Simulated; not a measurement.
# Cr8Sn16, r2SCAN: a self-consistent calculation at fixed positions

Program: an electronic-structure code (development build), plane waves with its own PAW datasets. The cell is disordered. It was generated, and needn't be a real material.

## Input

Lengths are in Å, energies in eV and positions fractional. Keys for the starting density, mixing and convergence are left out.

```yaml
crystal:
  lattice:
    - [9.083699, -0.511913, -2.096866]
    - [-0.429757, 6.519581, -0.150441]
    - [1.036936, -0.732612, 8.530804]
  atoms:
    - { symbol: Cr, position: [0.168521, 0.284711, 0.329025] }
    - { symbol: Cr, position: [0.167042, 0.403533, 0.014383] }
    - { symbol: Cr, position: [0.112928, 0.896623, 0.449207] }
    - { symbol: Cr, position: [0.454822, 0.33362, 0.465978] }
    - { symbol: Cr, position: [0.745412, 0.894378, 0.798116] }
    - { symbol: Cr, position: [0.649933, 0.768487, 0.247717] }
    - { symbol: Cr, position: [0.889144, 0.240274, 0.970611] }
    - { symbol: Cr, position: [0.902686, 0.036365, 0.246279] }
    - { symbol: Sn, position: [0.998508, 0.642486, 0.845154] }
    - { symbol: Sn, position: [0.466801, 0.999342, 0.903929] }
    - { symbol: Sn, position: [0.679915, 0.266489, 0.170326] }
    - { symbol: Sn, position: [0.432246, 0.442689, 0.162174] }
    - { symbol: Sn, position: [0.864349, 0.672721, 0.546352] }
    - { symbol: Sn, position: [0.740445, 0.582062, 0.983685] }
    - { symbol: Sn, position: [0.246782, 0.590633, 0.591888] }
    - { symbol: Sn, position: [0.256805, 0.197997, 0.742518] }
    - { symbol: Sn, position: [0.955865, 0.135151, 0.66195] }
    - { symbol: Sn, position: [0.70186, 0.125412, 0.460088] }
    - { symbol: Sn, position: [0.946749, 0.525897, 0.253198] }
    - { symbol: Sn, position: [0.552254, 0.756641, 0.538614] }
    - { symbol: Sn, position: [0.12972, 0.978432, 0.064187] }
    - { symbol: Sn, position: [0.441072, 0.565732, 0.859394] }
    - { symbol: Sn, position: [0.410657, 0.99019, 0.217203] }
    - { symbol: Sn, position: [0.619336, 0.279791, 0.742649] }
kpoints:
  mp_grid: { grid: [2, 3, 2], shift: [0.5, 0.0, 0.5] }
magnetization:
  spin_polarized: false
scf:
  occupations: { method: gaussian, width: 0.1329 }
  lower_state_search: "off"
hamiltonian:
  pseudopotentials: { kind: paw }
  xc: r2scan
basis:
  ecutwfc: 500
```

## Result

- Free energy: -123654.7858 eV per cell, -5152.2827 eV per atom (its zero depends on the PAW datasets)
- Energy extrapolated to zero smearing: -123654.6646 eV per cell
- Valence electrons: 336
- k-points at the start of the run: 6
- Spin: not polarised

Electrons near each atom are the smooth valence density's integral over a sphere (radii in Å: Cr 1.40, Sn 1.40). The spheres may overlap, only waves up to 11 Å⁻¹ are summed, and the values aren't ionic charges.

| Atom | Electrons |
|---|---|
| Cr 1 | 13.04 |
| Cr 2 | 13.17 |
| Cr 3 | 12.98 |
| Cr 4 | 13.16 |
| Cr 5 | 13.20 |
| Cr 6 | 13.22 |
| Cr 7 | 13.26 |
| Cr 8 | 13.09 |
| Sn 9 | 12.34 |
| Sn 10 | 12.40 |
| Sn 11 | 12.51 |
| Sn 12 | 12.46 |
| Sn 13 | 12.32 |
| Sn 14 | 12.56 |
| Sn 15 | 12.31 |
| Sn 16 | 12.34 |
| Sn 17 | 12.31 |
| Sn 18 | 12.50 |
| Sn 19 | 12.31 |
| Sn 20 | 12.35 |
| Sn 21 | 12.32 |
| Sn 22 | 12.45 |
| Sn 23 | 12.34 |
| Sn 24 | 12.45 |

Long-wave Fourier components of the smooth valence density, as its integral over the cell times exp(-iG·r), in electrons:

| h k l | d, Å | Re | Im |
|---|---|---|---|
| 1 0 0 | 9.215 | -1.39 | 17.6 |
| 0 0 1 | 8.510 | 8.72 | -7.41 |
| 1 0 -1 | 6.645 | 3.08 | 5.92 |
| 0 1 0 | 6.440 | 0.43 | -21.3 |
| 1 0 1 | 5.921 | 2.84 | -0.08 |
| 1 -1 0 | 5.623 | 23.3 | 10.2 |
| 0 1 -1 | 5.485 | -1.42 | -6.77 |
| 1 1 0 | 4.990 | -7.15 | 12.6 |
| 0 1 1 | 4.845 | -20.9 | -17.9 |
| 1 -1 1 | 4.784 | -14.5 | -2.60 |
| 1 1 -1 | 4.645 | 4.40 | -26.0 |
| 2 0 0 | 4.607 | 7.79 | -5.14 |
| 1 -1 -1 | 4.604 | -4.97 | 1.27 |
| 2 0 -1 | 4.262 | 7.40 | 14.8 |

This state isn't known to be the ground state.
